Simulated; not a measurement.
# Mg4V7O16, r2SCAN: a self-consistent calculation at fixed positions

Program: an electronic-structure code (development build), plane waves with its own PAW datasets. The cell is a crystal's, with a point defect. It was generated, and needn't be a real material.

## Input

Lengths are in Å, energies in eV and positions fractional. Keys for the starting density, mixing and convergence are left out.

```yaml
crystal:
  lattice:
    - [-4.202303, -0.022844, 4.242004]
    - [4.221526, -0.031808, 4.261226]
    - [-0.008964, 8.297934, -0.054651]
  atoms:
    - { symbol: Mg, position: [0.034394, 0.977802, 0.989163] }
    - { symbol: Mg, position: [0.540742, 0.506537, 0.495022] }
    - { symbol: Mg, position: [0.985042, 0.487044, 0.231254] }
    - { symbol: Mg, position: [0.513102, 0.009355, 0.750448] }
    - { symbol: V, position: [0.994922, 0.277333, 0.632643] }
    - { symbol: V, position: [0.480248, 0.741682, 0.131869] }
    - { symbol: V, position: [0.244414, 0.525825, 0.866144] }
    - { symbol: V, position: [0.756687, 0.000963, 0.368193] }
    - { symbol: V, position: [0.303912, 0.001416, 0.382499] }
    - { symbol: V, position: [0.766494, 0.504266, 0.875978] }
    - { symbol: V, position: [0.970035, 0.752864, 0.648174] }
    - { symbol: O, position: [0.009122, 0.751252, 0.391372] }
    - { symbol: O, position: [0.499751, 0.262306, 0.886258] }
    - { symbol: O, position: [0.276908, 0.006677, 0.142339] }
    - { symbol: O, position: [0.776508, 0.455141, 0.637937] }
    - { symbol: O, position: [0.254014, 0.482875, 0.131051] }
    - { symbol: O, position: [0.72212, 0.00918, 0.618121] }
    - { symbol: O, position: [0.980662, 0.272537, 0.873088] }
    - { symbol: O, position: [0.474274, 0.752749, 0.366988] }
    - { symbol: O, position: [0.245743, 0.99509, 0.609019] }
    - { symbol: O, position: [0.733491, 0.512621, 0.132828] }
    - { symbol: O, position: [0.997389, 0.762093, 0.848705] }
    - { symbol: O, position: [0.45938, 0.238663, 0.391869] }
    - { symbol: O, position: [0.01875, 0.239676, 0.390225] }
    - { symbol: O, position: [0.509372, 0.772063, 0.890591] }
    - { symbol: O, position: [0.272273, 0.445411, 0.635478] }
    - { symbol: O, position: [0.718928, 0.007232, 0.170566] }
kpoints:
  mp_grid: { grid: [3, 3, 2], shift: [0.0, 0.5, 0.0] }
magnetization:
  spin_polarized: false
scf:
  occupations: { method: fermi_dirac, width: 0.1253 }
  lower_state_search: "off"
hamiltonian:
  pseudopotentials: { kind: paw }
  xc: r2scan
basis:
  ecutwfc: 500
```

## Result

- Free energy: -37240.9398 eV per cell, -1379.2941 eV per atom (its zero depends on the PAW datasets)
- Energy extrapolated to zero smearing: -37240.5006 eV per cell
- Valence electrons: 227
- k-points at the start of the run: 10
- Spin: not polarised

Electrons near each atom are the smooth valence density's integral over a sphere (radii in Å: Mg 1.40, V 1.40, O 0.95). The spheres may overlap, only waves up to 11 Å⁻¹ are summed, and the values aren't ionic charges.

| Atom | Electrons |
|---|---|
| Mg 1 | 9.92 |
| Mg 2 | 10.17 |
| Mg 3 | 10.58 |
| Mg 4 | 10.97 |
| V 5 | 13.36 |
| V 6 | 12.64 |
| V 7 | 12.35 |
| V 8 | 13.08 |
| V 9 | 13.60 |
| V 10 | 12.63 |
| V 11 | 13.05 |
| O 12 | 5.67 |
| O 13 | 5.63 |
| O 14 | 5.70 |
| O 15 | 5.95 |
| O 16 | 5.64 |
| O 17 | 5.81 |
| O 18 | 5.78 |
| O 19 | 5.86 |
| O 20 | 5.74 |
| O 21 | 5.74 |
| O 22 | 6.00 |
| O 23 | 5.78 |
| O 24 | 5.71 |
| O 25 | 5.74 |
| O 26 | 5.71 |
| O 27 | 5.76 |

Long-wave Fourier components of the smooth valence density, as its integral over the cell times exp(-iG·r), in electrons:

| h k l | d, Å | Re | Im |
|---|---|---|---|
| 0 0 1 | 8.297 | -9.57 | 9.69 |
| 0 1 0 | 5.998 | -0.93 | 9.18 |
| 1 0 0 | 5.971 | 5.99 | 1.02 |
| 0 1 -1 | 4.886 | -24.0 | 27.1 |
| 1 0 -1 | 4.864 | 0.40 | -17.1 |
| 0 1 1 | 4.836 | -9.08 | -3.66 |
| 1 0 1 | 4.829 | -6.68 | 11.4 |
| 1 1 0 | 4.251 | -8.96 | -12.3 |
| 1 -1 0 | 4.212 | -8.64 | 5.04 |
| 0 0 2 | 4.149 | -7.92 | 10.3 |
| 1 1 -1 | 3.804 | 14.3 | -5.76 |
| 1 1 1 | 3.764 | -6.34 | -5.92 |
| 1 -1 1 | 3.759 | 7.74 | 4.29 |
| 1 -1 -1 | 3.752 | -11.3 | 5.39 |

This state isn't known to be the ground state.
